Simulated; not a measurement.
# Se8Os2Rb4, r2SCAN: a self-consistent calculation at fixed positions

Program: an electronic-structure code (development build), plane waves with its own PAW datasets. The cell is a known structure type with other elements put in, at an estimated volume. It was generated, and needn't be a real material.

## Input

Lengths are in Å, energies in eV and positions fractional. Keys for the starting density, mixing and convergence are left out.

```yaml
crystal:
  lattice:
    - [0.0, 7.261617, 0.0]
    - [7.836734, -3.630808, 0.0]
    - [0.0, 0.0, -7.251527]
  atoms:
    - { symbol: Se, position: [0.1496, 0.2992, 0.0] }
    - { symbol: Se, position: [0.3504, 0.7008, 0.5] }
    - { symbol: Se, position: [0.8504, 0.7008, 0.0] }
    - { symbol: Se, position: [0.6496, 0.2992, 0.5] }
    - { symbol: Se, position: [0.234, 0.0, 0.768] }
    - { symbol: Se, position: [0.266, 0.0, 0.268] }
    - { symbol: Se, position: [0.766, 0.0, 0.232] }
    - { symbol: Se, position: [0.734, 0.0, 0.732] }
    - { symbol: Os, position: [0.0, 0.0, 0.0] }
    - { symbol: Os, position: [0.5, 0.0, 0.5] }
    - { symbol: Rb, position: [0.3584, 0.7168, 0.0] }
    - { symbol: Rb, position: [0.1416, 0.2832, 0.5] }
    - { symbol: Rb, position: [0.6416, 0.2832, 0.0] }
    - { symbol: Rb, position: [0.8584, 0.7168, 0.5] }
kpoints:
  mp_grid: { grid: [3, 3, 3], shift: [0.0, 0.5, 0.5] }
magnetization:
  spin_polarized: false
scf:
  occupations: { method: fermi_dirac }
  lower_state_search: "off"
hamiltonian:
  pseudopotentials: { kind: paw }
  xc: r2scan
basis:
  ecutwfc: 500
```

## Result

- Free energy: -79735.8503 eV per cell, -5695.4179 eV per atom (its zero depends on the PAW datasets)
- Energy extrapolated to zero smearing: -79735.4454 eV per cell
- Valence electrons: 196
- k-points at the start of the run: 8
- Spin: not polarised

Electrons near each atom are the smooth valence density's integral over a sphere (radii in Å: Se 1.40, Os 1.40, Rb 1.40). The spheres may overlap, only waves up to 11 Å⁻¹ are summed, and the values aren't ionic charges.

| Atom | Electrons |
|---|---|
| Se 1 | 15.08 |
| Se 2 | 15.08 |
| Se 3 | 15.08 |
| Se 4 | 15.08 |
| Se 5 | 15.10 |
| Se 6 | 15.10 |
| Se 7 | 15.10 |
| Se 8 | 15.10 |
| Os 9 | 14.93 |
| Os 10 | 14.93 |
| Rb 11 | 7.48 |
| Rb 12 | 7.48 |
| Rb 13 | 7.48 |
| Rb 14 | 7.48 |

Long-wave Fourier components of the smooth valence density, as its integral over the cell times exp(-iG·r), in electrons:

| h k l | d, Å | Re | Im |
|---|---|---|---|
| 0 1 0 | 7.837 | 64.3 | 0.00 |
| 1 0 1 | 4.877 | 41.9 | 0.00 |
| 1 0 -1 | 4.877 | 41.9 | 0.00 |
| 1 -1 1 | 4.877 | 41.9 | 0.00 |
| 1 -1 -1 | 4.877 | 41.9 | 0.00 |
| 0 2 0 | 3.918 | 11.3 | 0.00 |
| 1 1 1 | 3.661 | -6.13 | 0.00 |
| 1 1 -1 | 3.661 | -6.13 | 0.00 |
| 1 -2 1 | 3.661 | -6.13 | 0.00 |
| 1 -2 -1 | 3.661 | -6.13 | 0.00 |
| 2 -1 0 | 3.631 | 42.7 | 0.00 |
| 0 0 2 | 3.626 | 42.9 | 0.00 |
| 2 0 0 | 3.294 | -43.4 | 0.00 |
| 2 -2 0 | 3.294 | -43.4 | 0.00 |

This state isn't known to be the ground state.
